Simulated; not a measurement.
# Pr2O2I2, a composed functional: a self-consistent calculation at fixed positions

Program: an electronic-structure code (development build), plane waves with its own PAW datasets. The cell is strained, with displaced atoms. It was generated, and needn't be a real material.

## Input

Lengths are in Å, energies in eV and positions fractional. Keys for the starting density, mixing and convergence are left out.

```yaml
crystal:
  lattice:
    - [4.207357, 0.160004, 0.002429]
    - [0.160004, 4.100604, -0.043184]
    - [0.005448, -0.096832, 9.0777]
  atoms:
    - { symbol: Pr, position: [0.001954, 0.472146, 0.127544] }
    - { symbol: Pr, position: [0.491756, 0.005417, 0.873425] }
    - { symbol: O, position: [0.006622, 0.057799, 0.981231] }
    - { symbol: O, position: [0.495866, 0.517484, 0.975904] }
    - { symbol: I, position: [0.990917, 0.489432, 0.674667] }
    - { symbol: I, position: [0.511966, 0.038269, 0.329925] }
kpoints:
  mp_grid: { grid: [4, 5, 2], shift: [0.0, 0.0, 0.0] }
magnetization:
  spin_polarized: false
scf:
  occupations: { method: fermi_dirac }
  lower_state_search: "off"
hamiltonian:
  pseudopotentials: { kind: paw }
  xc: { exchange: { pbe: 0.12, rpw86: 0.88 }, correlation: pbe }
basis:
  ecutwfc: 420
```

## Result

- Free energy: -30245.3955 eV per cell, -5040.8992 eV per atom (its zero depends on the PAW datasets)
- Energy extrapolated to zero smearing: -30244.9275 eV per cell
- Valence electrons: 72
- k-points at the start of the run: 22
- Spin: not polarised

Electrons near each atom are the smooth valence density's integral over a sphere (radii in Å: Pr 1.40, O 0.95, I 1.40). The spheres may overlap, only waves up to 11 Å⁻¹ are summed, and the values aren't ionic charges.

| Atom | Electrons |
|---|---|
| Pr 1 | 10.46 |
| Pr 2 | 10.52 |
| O 3 | 5.73 |
| O 4 | 5.70 |
| I 5 | 15.13 |
| I 6 | 15.11 |

Long-wave Fourier components of the smooth valence density, as its integral over the cell times exp(-iG·r), in electrons:

| h k l | d, Å | Re | Im |
|---|---|---|---|
| 0 0 1 | 9.076 | 12.8 | 1.79 |
| 0 0 2 | 4.538 | -4.85 | 3.28 |
| 1 0 0 | 4.198 | 0.05 | 0.81 |
| 0 1 0 | 4.091 | -0.59 | -6.79 |
| 1 0 1 | 3.814 | 0.70 | 9.20 |
| 1 0 -1 | 3.807 | -0.17 | -12.1 |
| 0 1 -1 | 3.760 | 2.10 | 10.2 |
| 0 1 1 | 3.700 | -2.70 | -11.3 |
| 1 0 2 | 3.085 | -0.36 | -30.2 |
| 1 0 -2 | 3.078 | -0.62 | 28.0 |
| 0 1 -2 | 3.071 | -0.43 | -27.3 |
| 1 1 0 | 3.049 | -22.5 | -1.32 |
| 0 0 3 | 3.025 | 20.2 | 2.82 |
| 0 1 2 | 3.007 | 1.43 | 28.0 |

This state isn't known to be the ground state.
